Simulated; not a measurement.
# Bi2CF5, a composed functional: a self-consistent calculation at fixed positions

Program: an electronic-structure code (development build), plane waves with its own PAW datasets. The cell is a known structure type with other elements put in, at an estimated volume. It was generated, and needn't be a real material.

## Input

Lengths are in Å, energies in eV and positions fractional. Keys for the starting density, mixing and convergence are left out.

```yaml
crystal:
  lattice:
    - [0.0, 3.981791, 0.0]
    - [3.984884, 0.0, 0.0]
    - [1.992442, 1.990895, -7.049584]
  atoms:
    - { symbol: Bi, position: [0.0, 0.0, 0.0] }
    - { symbol: Bi, position: [0.68433, 0.68433, 0.63134] }
    - { symbol: C, position: [0.338, 0.338, 0.324] }
    - { symbol: F, position: [0.604, 0.104, 0.792] }
    - { symbol: F, position: [0.102, 0.602, 0.796] }
    - { symbol: F, position: [0.591, 0.305, 0.39] }
    - { symbol: F, position: [0.019, 0.305, 0.39] }
    - { symbol: F, position: [0.443, 0.443, 0.114] }
kpoints:
  mp_grid: { grid: [5, 5, 3], shift: [0.0, 0.0, 0.0] }
magnetization:
  spin_polarized: false
scf:
  occupations: { method: fermi_dirac, width: 0.0991 }
  lower_state_search: "off"
hamiltonian:
  pseudopotentials: { kind: paw }
  xc:
    exchange: { pbe: { weight: 1.0, kappa: 1.295, mu: 0.1152 } }
    correlation: pbe
basis:
  ecutwfc: 420
```

## Result

- Free energy: -28653.4628 eV per cell, -3581.6829 eV per atom (its zero depends on the PAW datasets)
- Energy extrapolated to zero smearing: -28653.3999 eV per cell
- Valence electrons: 69
- k-points at the start of the run: 38
- Spin: not polarised

Electrons near each atom are the smooth valence density's integral over a sphere (radii in Å: Bi 1.40, C 1.06, F 0.96). The spheres may overlap, only waves up to 11 Å⁻¹ are summed, and the values aren't ionic charges.

| Atom | Electrons |
|---|---|
| Bi 1 | 12.67 |
| Bi 2 | 12.76 |
| C 3 | 6.06 |
| F 4 | 6.70 |
| F 5 | 6.70 |
| F 6 | 7.04 |
| F 7 | 7.04 |
| F 8 | 6.72 |

Long-wave Fourier components of the smooth valence density, as its integral over the cell times exp(-iG·r), in electrons:

| h k l | d, Å | Re | Im |
|---|---|---|---|
| 0 0 1 | 7.050 | 1.14 | 6.44 |
| 0 1 0 | 3.835 | -4.96 | -6.26 |
| 0 1 1 | 3.835 | -4.96 | 6.26 |
| 1 0 0 | 3.832 | -0.15 | 7.10 |
| 1 0 1 | 3.832 | -0.15 | -7.10 |
| 0 0 2 | 3.525 | 0.01 | 4.43 |
| 0 1 2 | 3.039 | 23.9 | 2.06 |
| 0 1 -1 | 3.039 | 23.9 | -2.06 |
| 1 0 2 | 3.038 | 13.1 | 8.87 |
| 1 0 -1 | 3.038 | 13.1 | -8.87 |
| 1 1 1 | 2.817 | 8.90 | 0.00 |
| 1 -1 0 | 2.817 | 8.90 | 0.00 |
| 1 1 0 | 2.616 | 4.06 | 8.03 |
| 1 1 2 | 2.616 | 4.06 | -8.03 |

This state isn't known to be the ground state.
